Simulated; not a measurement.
# Ta4Te4Se4Ga, a composed functional: a self-consistent calculation at fixed positions

Program: an electronic-structure code (development build), plane waves with its own PAW datasets. The cell is a slab in vacuum. It was generated, and needn't be a real material.

## Input

Lengths are in Å, energies in eV and positions fractional. Keys for the starting density, mixing and convergence are left out.

```yaml
crystal:
  lattice:
    - [10.907028, 0.0, 0.0]
    - [0.149483, 7.937824, 0.0]
    - [0.0, 0.0, 12.808688]
  atoms:
    - { symbol: Ta, position: [0.688832, 0.293603, 0.059842] }
    - { symbol: Ta, position: [0.500157, 0.118748, 0.203779] }
    - { symbol: Ta, position: [0.999821, 0.550734, 0.21096] }
    - { symbol: Ta, position: [0.704006, 0.878077, 0.050579] }
    - { symbol: Te, position: [0.980684, 0.830295, 0.054599] }
    - { symbol: Te, position: [0.764463, 0.587208, 0.179865] }
    - { symbol: Te, position: [0.207823, 0.153838, 0.207727] }
    - { symbol: Te, position: [0.956736, 0.391086, 0.051106] }
    - { symbol: Se, position: [0.4381, 0.855576, 0.062001] }
    - { symbol: Se, position: [0.255891, 0.606173, 0.205056] }
    - { symbol: Se, position: [0.738574, 0.102444, 0.229649] }
    - { symbol: Se, position: [0.477072, 0.385588, 0.037555] }
    - { symbol: Ga, position: [0.092802, 0.119856, 0.090343] }
kpoints:
  mp_grid: { grid: [2, 3, 1], shift: [0.5, 0.5, 0.0] }
magnetization:
  spin_polarized: false
scf:
  occupations: { method: fermi_dirac }
  lower_state_search: "off"
hamiltonian:
  pseudopotentials: { kind: paw }
  xc: { exchange: { slater: 0.16, pbe: 0.84 }, correlation: lyp }
basis:
  ecutwfc: 420
```

## Result

- Free energy: -92784.8448 eV per cell, -7137.2958 eV per atom (its zero depends on the PAW datasets)
- Energy extrapolated to zero smearing: -92784.6088 eV per cell
- Valence electrons: 193
- k-points at the start of the run: 3
- Spin: not polarised

Electrons near each atom are the smooth valence density's integral over a sphere (radii in Å: Ta 1.40, Te 1.40, Se 1.40, Ga 1.40). The spheres may overlap, only waves up to 11 Å⁻¹ are summed, and the values aren't ionic charges.

| Atom | Electrons |
|---|---|
| Ta 1 | 10.99 |
| Ta 2 | 10.78 |
| Ta 3 | 11.10 |
| Ta 4 | 10.73 |
| Te 5 | 14.09 |
| Te 6 | 14.25 |
| Te 7 | 14.52 |
| Te 8 | 14.33 |
| Se 9 | 14.75 |
| Se 10 | 14.70 |
| Se 11 | 14.97 |
| Se 12 | 14.95 |
| Ga 13 | 12.73 |

Long-wave Fourier components of the smooth valence density, as its integral over the cell times exp(-iG·r), in electrons:

| h k l | d, Å | Re | Im |
|---|---|---|---|
| 0 0 1 | 12.809 | 116 | -118 |
| 1 0 0 | 10.905 | 6.22 | 14.2 |
| 1 0 1 | 8.303 | 4.81 | 6.24 |
| 1 0 -1 | 8.303 | -1.19 | 20.1 |
| 0 1 0 | 7.938 | 1.31 | -14.1 |
| 0 1 1 | 6.747 | -9.83 | -5.53 |
| 0 1 -1 | 6.747 | 11.4 | -4.20 |
| 1 1 0 | 6.476 | -11.3 | 6.13 |
| 0 0 2 | 6.404 | 0.96 | -99.2 |
| 1 -1 0 | 6.361 | -14.1 | -6.37 |
| 1 1 1 | 5.779 | 5.65 | 9.62 |
| 1 1 -1 | 5.779 | -7.28 | -17.6 |
| 1 -1 1 | 5.697 | -3.05 | 8.62 |
| 1 -1 -1 | 5.697 | 2.70 | -21.3 |

This state isn't known to be the ground state.
